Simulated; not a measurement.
# Cl4Br2, r2SCAN: a self-consistent calculation at fixed positions

Program: an electronic-structure code (development build), plane waves with its own PAW datasets. The cell is a known structure type with other elements put in, at an estimated volume, with no exact symmetry. It was generated, and needn't be a real material.

## Input

Lengths are in Å, energies in eV and positions fractional. Keys for the starting density, mixing and convergence are left out.

```yaml
crystal:
  lattice:
    - [-0.07635454, -0.10523146, 5.97591168]
    - [6.0142797, 0.03668098, -0.07720108]
    - [3.07935028, 5.69143754, -3.12527473]
  atoms:
    - { symbol: Cl, position: [0.090444, 0.085983, 0.219276] }
    - { symbol: Cl, position: [0.865554, 0.904988, 0.759388] }
    - { symbol: Cl, position: [0.381254, 0.316177, 0.777467] }
    - { symbol: Cl, position: [0.635551, 0.691835, 0.240244] }
    - { symbol: Br, position: [0.223659, 0.991501, 0.998123] }
    - { symbol: Br, position: [0.747474, 0.012504, 0.993127] }
kpoints:
  mp_grid: { grid: [4, 4, 3], shift: [0.0, 0.5, 0.5] }
magnetization:
  spin_polarized: false
scf:
  occupations: { method: fermi_dirac }
  lower_state_search: "off"
hamiltonian:
  pseudopotentials: { kind: paw }
  xc: r2scan
basis:
  ecutwfc: 500
```

## Result

- Free energy: -9910.9165 eV per cell, -1651.8194 eV per atom (its zero depends on the PAW datasets)
- Energy extrapolated to zero smearing: -9910.7875 eV per cell
- Valence electrons: 42
- k-points at the start of the run: 24
- Spin: not polarised

Electrons near each atom are the smooth valence density's integral over a sphere (radii in Å: Cl 1.28, Br 1.40). The spheres may overlap, only waves up to 11 Å⁻¹ are summed, and the values aren't ionic charges.

| Atom | Electrons |
|---|---|
| Cl 1 | 6.31 |
| Cl 2 | 6.23 |
| Cl 3 | 6.21 |
| Cl 4 | 6.20 |
| Br 5 | 6.31 |
| Br 6 | 6.43 |

Long-wave Fourier components of the smooth valence density, as its integral over the cell times exp(-iG·r), in electrons:

| h k l | d, Å | Re | Im |
|---|---|---|---|
| 0 0 1 | 5.618 | 13.2 | 0.35 |
| 1 0 -1 | 5.351 | 0.26 | 0.47 |
| 0 1 1 | 5.327 | 15.1 | -1.05 |
| 0 1 0 | 5.276 | 15.1 | 0.29 |
| 1 0 0 | 5.198 | 1.43 | 1.64 |
| 1 -1 -1 | 4.292 | 0.13 | -0.08 |
| 1 1 0 | 4.184 | 0.22 | 0.81 |
| 1 -1 -2 | 3.466 | -15.4 | -0.57 |
| 1 1 -1 | 3.383 | 15.8 | 0.58 |
| 1 -1 0 | 3.357 | 15.2 | 0.63 |
| 1 1 1 | 3.330 | -13.6 | -0.67 |
| 1 0 -2 | 3.224 | 0.20 | 0.07 |
| 0 1 2 | 3.195 | 3.36 | -1.52 |
| 0 1 -1 | 3.163 | 3.39 | -0.68 |

This state isn't known to be the ground state.
